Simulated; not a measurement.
# MnV2O6, r2SCAN: a self-consistent calculation at fixed positions

Program: an electronic-structure code (development build), plane waves with its own PAW datasets. The cell matches entry 2002874 of the Crystallography Open Database, at 0.977 times its volume per atom.

## Input

Lengths are in Å, energies in eV and positions fractional. Keys for the starting density, mixing and convergence are left out.

```yaml
crystal:
  lattice:
    - [0.0, 3.507334, 0.0]
    - [4.60815, -1.753667, 0.0]
    - [2.582975, 0.0, -6.192998]
  atoms:
    - { symbol: Mn, position: [0.0, 0.0, 0.0] }
    - { symbol: V, position: [0.8094, 0.6188, 0.6476] }
    - { symbol: V, position: [0.1906, 0.3812, 0.3524] }
    - { symbol: O, position: [0.657, 0.314, 0.8841] }
    - { symbol: O, position: [0.343, 0.686, 0.1159] }
    - { symbol: O, position: [0.9656, 0.9312, 0.7116] }
    - { symbol: O, position: [0.0344, 0.0688, 0.2884] }
    - { symbol: O, position: [0.6939, 0.3878, 0.436] }
    - { symbol: O, position: [0.3061, 0.6122, 0.564] }
kpoints:
  mp_grid: { grid: [6, 4, 3], shift: [0.0, 0.0, 0.0] }
magnetization:
  spin_polarized: false
scf:
  occupations: { method: gaussian, width: 0.0345 }
  lower_state_search: "off"
hamiltonian:
  pseudopotentials: { kind: paw }
  xc: r2scan
basis:
  ecutwfc: 500
```

## Result

- Free energy: -13152.4135 eV per cell, -1461.3793 eV per atom (its zero depends on the PAW datasets)
- Energy extrapolated to zero smearing: -13152.4101 eV per cell
- Valence electrons: 77
- k-points at the start of the run: 38
- Spin: not polarised

Electrons near each atom are the smooth valence density's integral over a sphere (radii in Å: Mn 1.40, V 1.40, O 0.95). The spheres may overlap, only waves up to 11 Å⁻¹ are summed, and the values aren't ionic charges.

| Atom | Electrons |
|---|---|
| Mn 1 | 14.16 |
| V 2 | 14.54 |
| V 3 | 14.54 |
| O 4 | 5.74 |
| O 5 | 5.74 |
| O 6 | 5.76 |
| O 7 | 5.76 |
| O 8 | 5.83 |
| O 9 | 5.83 |

Long-wave Fourier components of the smooth valence density, as its integral over the cell times exp(-iG·r), in electrons:

| h k l | d, Å | Re | Im |
|---|---|---|---|
| 0 0 1 | 6.193 | -4.77 | 0.00 |
| 0 1 1 | 4.380 | 11.6 | 0.00 |
| 0 1 0 | 4.253 | -4.99 | 0.00 |
| 1 0 0 | 3.243 | 17.6 | 0.00 |
| 1 -1 0 | 3.243 | 17.6 | 0.00 |
| 0 1 2 | 3.145 | 26.7 | 0.00 |
| 0 0 2 | 3.096 | 5.02 | 0.00 |
| 1 0 1 | 3.063 | -11.9 | 0.00 |
| 1 -1 -1 | 3.063 | -11.9 | 0.00 |
| 0 1 -1 | 3.007 | 28.5 | 0.00 |
| 1 0 -1 | 2.714 | 18.3 | 0.00 |
| 1 -1 1 | 2.714 | 18.3 | 0.00 |
| 1 0 2 | 2.424 | 0.34 | 0.00 |
| 1 -1 -2 | 2.424 | 0.34 | 0.00 |

This state isn't known to be the ground state.
